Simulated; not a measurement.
# Ba2Mn2Ge2F2, a composed functional: a self-consistent calculation at fixed positions

Program: an electronic-structure code (development build), plane waves with its own PAW datasets. The cell is a known structure type with other elements put in, then strained and with its atoms displaced. It was generated, and needn't be a real material.

## Input

Lengths are in Å, energies in eV and positions fractional. Keys for the starting density, mixing and convergence are left out.

```yaml
crystal:
  lattice:
    - [4.284598, -0.086845, 0.071753]
    - [-0.086845, 4.28135, 0.0826]
    - [0.163172, 0.187839, 9.178392]
  atoms:
    - { symbol: Ba, position: [0.255031, 0.246188, 0.332553] }
    - { symbol: Ba, position: [0.749045, 0.738366, 0.667434] }
    - { symbol: Mn, position: [0.251299, 0.762764, 0.998024] }
    - { symbol: Mn, position: [0.747592, 0.259037, 0.997552] }
    - { symbol: Ge, position: [0.757277, 0.754867, 0.145493] }
    - { symbol: Ge, position: [0.247024, 0.253679, 0.856386] }
    - { symbol: F, position: [0.2637, 0.747904, 0.506721] }
    - { symbol: F, position: [0.745271, 0.262166, 0.505011] }
kpoints:
  mp_grid: { grid: [4, 4, 2], shift: [0.0, 0.5, 0.0] }
magnetization:
  spin_polarized: false
scf:
  occupations: { method: fermi_dirac }
  lower_state_search: "off"
hamiltonian:
  pseudopotentials: { kind: paw }
  xc: { exchange: { rpw86: 0.33, rpbe: 0.67 }, correlation: vwn5 }
basis:
  ecutwfc: 420
```

## Result

- Free energy: -30291.2888 eV per cell, -3786.4111 eV per atom (its zero depends on the PAW datasets)
- Energy extrapolated to zero smearing: -30291.1000 eV per cell
- Valence electrons: 92
- k-points at the start of the run: 16
- Spin: not polarised

Electrons near each atom are the smooth valence density's integral over a sphere (radii in Å: Ba 1.40, Mn 1.40, Ge 1.40, F 0.96). The spheres may overlap, only waves up to 11 Å⁻¹ are summed, and the values aren't ionic charges.

| Atom | Electrons |
|---|---|
| Ba 1 | 7.39 |
| Ba 2 | 7.42 |
| Mn 3 | 14.44 |
| Mn 4 | 14.44 |
| Ge 5 | 13.12 |
| Ge 6 | 13.16 |
| F 7 | 6.75 |
| F 8 | 6.75 |

Long-wave Fourier components of the smooth valence density, as its integral over the cell times exp(-iG·r), in electrons:

| h k l | d, Å | Re | Im |
|---|---|---|---|
| 0 0 1 | 9.169 | 22.9 | 0.81 |
| 0 0 2 | 4.584 | 26.3 | -0.19 |
| 1 0 0 | 4.280 | -0.51 | 0.03 |
| 0 1 0 | 4.276 | -0.48 | 0.00 |
| 0 1 1 | 3.937 | 9.64 | -1.07 |
| 1 0 1 | 3.932 | 9.65 | -0.30 |
| 1 0 -1 | 3.826 | -7.78 | 0.01 |
| 0 1 -1 | 3.816 | -7.71 | 0.76 |
| 0 1 2 | 3.193 | 26.2 | -0.42 |
| 1 0 2 | 3.186 | 25.0 | -0.52 |
| 1 -1 0 | 3.090 | -5.34 | -1.76 |
| 1 0 -2 | 3.074 | -26.2 | 0.08 |
| 0 1 -2 | 3.065 | -25.7 | -0.06 |
| 0 0 3 | 3.056 | -1.04 | 2.45 |

This state isn't known to be the ground state.
